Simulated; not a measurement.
# Hg4Se4Cu4Cl4S, r2SCAN: a self-consistent calculation at fixed positions

Program: an electronic-structure code (development build), plane waves with its own PAW datasets. The cell is a crystal's, with a point defect. It was generated, and needn't be a real material.

## Input

Lengths are in Å, energies in eV and positions fractional. Keys for the starting density, mixing and convergence are left out.

```yaml
crystal:
  lattice:
    - [6.993144, -0.066067, 0.168157]
    - [-0.121358, 12.720094, -0.083227]
    - [0.102976, -0.027746, 4.293742]
  atoms:
    - { symbol: Hg, position: [0.110905, 0.261329, 0.988776] }
    - { symbol: Hg, position: [0.890648, 0.739784, 0.008381] }
    - { symbol: Hg, position: [0.608586, 0.236603, 0.01275] }
    - { symbol: Hg, position: [0.385649, 0.762303, 0.999294] }
    - { symbol: Se, position: [0.340622, 0.113405, 0.005985] }
    - { symbol: Se, position: [0.662688, 0.885616, 0.001313] }
    - { symbol: Se, position: [0.836484, 0.38733, 0.010679] }
    - { symbol: Se, position: [0.161983, 0.612173, 0.000188] }
    - { symbol: Cu, position: [0.241227, 0.047178, 0.499577] }
    - { symbol: Cu, position: [0.750152, 0.956414, 0.505217] }
    - { symbol: Cu, position: [0.748308, 0.457258, 0.49983] }
    - { symbol: Cu, position: [0.252952, 0.544042, 0.498103] }
    - { symbol: Cl, position: [0.353, 0.376744, 0.506925] }
    - { symbol: Cl, position: [0.643919, 0.624164, 0.509203] }
    - { symbol: Cl, position: [0.852031, 0.122119, 0.504691] }
    - { symbol: Cl, position: [0.145088, 0.878881, 0.497213] }
    - { symbol: S, position: [0.50207, 0.552463, 0.012886] }
kpoints:
  mp_grid: { grid: [3, 2, 4], shift: [0.0, 0.5, 0.0] }
magnetization:
  spin_polarized: false
scf:
  occupations: { method: fermi_dirac }
  lower_state_search: "off"
hamiltonian:
  pseudopotentials: { kind: paw }
  xc: r2scan
basis:
  ecutwfc: 500
```

## Result

- Free energy: -108992.1180 eV per cell, -6411.3011 eV per atom (its zero depends on the PAW datasets)
- Energy extrapolated to zero smearing: -108992.0631 eV per cell
- Valence electrons: 254
- k-points at the start of the run: 12
- Spin: not polarised

Electrons near each atom are the smooth valence density's integral over a sphere (radii in Å: Hg 1.40, Se 1.40, Cu 1.40, Cl 1.28, S 1.32). The spheres may overlap, only waves up to 11 Å⁻¹ are summed, and the values aren't ionic charges.

| Atom | Electrons |
|---|---|
| Hg 1 | 18.59 |
| Hg 2 | 18.66 |
| Hg 3 | 18.64 |
| Hg 4 | 18.66 |
| Se 5 | 15.23 |
| Se 6 | 15.24 |
| Se 7 | 15.19 |
| Se 8 | 15.25 |
| Cu 9 | 18.51 |
| Cu 10 | 18.52 |
| Cu 11 | 18.50 |
| Cu 12 | 18.53 |
| Cl 13 | 6.24 |
| Cl 14 | 6.24 |
| Cl 15 | 6.25 |
| Cl 16 | 6.24 |
| S 17 | 5.22 |

Long-wave Fourier components of the smooth valence density, as its integral over the cell times exp(-iG·r), in electrons:

| h k l | d, Å | Re | Im |
|---|---|---|---|
| 0 1 0 | 12.718 | -5.05 | 1.63 |
| 1 0 0 | 6.986 | -4.76 | -0.30 |
| 0 2 0 | 6.359 | 3.23 | -3.79 |
| 1 -1 0 | 6.172 | -10.0 | 1.49 |
| 1 1 0 | 6.076 | -10.8 | -0.90 |
| 1 -2 0 | 4.747 | 54.8 | -1.85 |
| 1 2 0 | 4.660 | -60.5 | 3.67 |
| 0 0 1 | 4.290 | 32.3 | -1.87 |
| 0 3 0 | 4.239 | -4.58 | 2.49 |
| 0 1 -1 | 4.080 | -3.33 | 0.94 |
| 0 1 1 | 4.050 | -3.54 | 2.46 |
| 1 0 1 | 3.736 | -2.67 | 0.69 |
| 1 -3 0 | 3.654 | 19.0 | 3.53 |
| 1 -1 1 | 3.605 | -31.8 | 2.12 |

This state isn't known to be the ground state.
